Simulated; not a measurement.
# Si4Nd4Ni4, PBE: a self-consistent calculation at fixed positions

Program: an electronic-structure code (development build), plane waves with its own PAW datasets. The cell is a known structure type with other elements put in, then strained and with its atoms displaced. It was generated, and needn't be a real material.

## Input

Lengths are in Å, energies in eV and positions fractional. Keys for the starting density, mixing and convergence are left out.

```yaml
crystal:
  lattice:
    - [6.734386, -0.019811, 0.029469]
    - [-0.011746, 4.028794, -0.023901]
    - [0.033775, -0.046201, 7.799365]
  atoms:
    - { symbol: Si, position: [0.755273, 0.260842, 0.628661] }
    - { symbol: Si, position: [0.738789, 0.761362, 0.132033] }
    - { symbol: Si, position: [0.261626, 0.231365, 0.865659] }
    - { symbol: Si, position: [0.233737, 0.774749, 0.379549] }
    - { symbol: Nd, position: [0.017301, 0.2629, 0.189621] }
    - { symbol: Nd, position: [0.458626, 0.769438, 0.687248] }
    - { symbol: Nd, position: [0.512545, 0.236148, 0.321126] }
    - { symbol: Nd, position: [0.971162, 0.744547, 0.824473] }
    - { symbol: Ni, position: [0.157174, 0.24007, 0.5688] }
    - { symbol: Ni, position: [0.371956, 0.757632, 0.058352] }
    - { symbol: Ni, position: [0.648509, 0.22508, 0.943135] }
    - { symbol: Ni, position: [0.857428, 0.735061, 0.428069] }
kpoints:
  mp_grid: { grid: [3, 5, 3], shift: [0.0, 0.5, 0.0] }
magnetization:
  spin_polarized: false
scf:
  occupations: { method: fermi_dirac }
  lower_state_search: "off"
hamiltonian:
  pseudopotentials: { kind: paw }
  xc: pbe
basis:
  ecutwfc: 420
```

## Result

- Free energy: -55226.7081 eV per cell, -4602.2257 eV per atom (its zero depends on the PAW datasets)
- Energy extrapolated to zero smearing: -55225.7023 eV per cell
- Valence electrons: 144
- k-points at the start of the run: 23
- Spin: not polarised

Electrons near each atom are the smooth valence density's integral over a sphere (radii in Å: Si 1.40, Nd 1.40, Ni 1.38). The spheres may overlap, only waves up to 11 Å⁻¹ are summed, and the values aren't ionic charges.

| Atom | Electrons |
|---|---|
| Si 1 | 3.43 |
| Si 2 | 3.60 |
| Si 3 | 3.58 |
| Si 4 | 3.59 |
| Nd 5 | 11.72 |
| Nd 6 | 11.74 |
| Nd 7 | 11.73 |
| Nd 8 | 11.70 |
| Ni 9 | 17.66 |
| Ni 10 | 17.54 |
| Ni 11 | 17.58 |
| Ni 12 | 17.60 |

Long-wave Fourier components of the smooth valence density, as its integral over the cell times exp(-iG·r), in electrons:

| h k l | d, Å | Re | Im |
|---|---|---|---|
| 0 0 1 | 7.799 | 0.88 | -0.48 |
| 1 0 0 | 6.734 | -1.79 | -0.76 |
| 1 0 1 | 5.119 | -17.2 | 2.87 |
| 1 0 -1 | 5.075 | -23.5 | 4.01 |
| 0 1 0 | 4.029 | 4.10 | 0.12 |
| 0 0 2 | 3.899 | 18.5 | 1.80 |
| 0 1 -1 | 3.597 | 3.52 | -0.68 |
| 0 1 1 | 3.562 | 1.15 | 3.25 |
| 1 -1 0 | 3.466 | -3.63 | -0.98 |
| 1 1 0 | 3.448 | -5.72 | -1.29 |
| 1 0 2 | 3.387 | -33.0 | 3.20 |
| 2 0 0 | 3.367 | 8.84 | 4.89 |
| 1 0 -2 | 3.362 | 26.7 | -1.48 |
| 1 -1 1 | 3.185 | -37.1 | 4.62 |

This state isn't known to be the ground state.
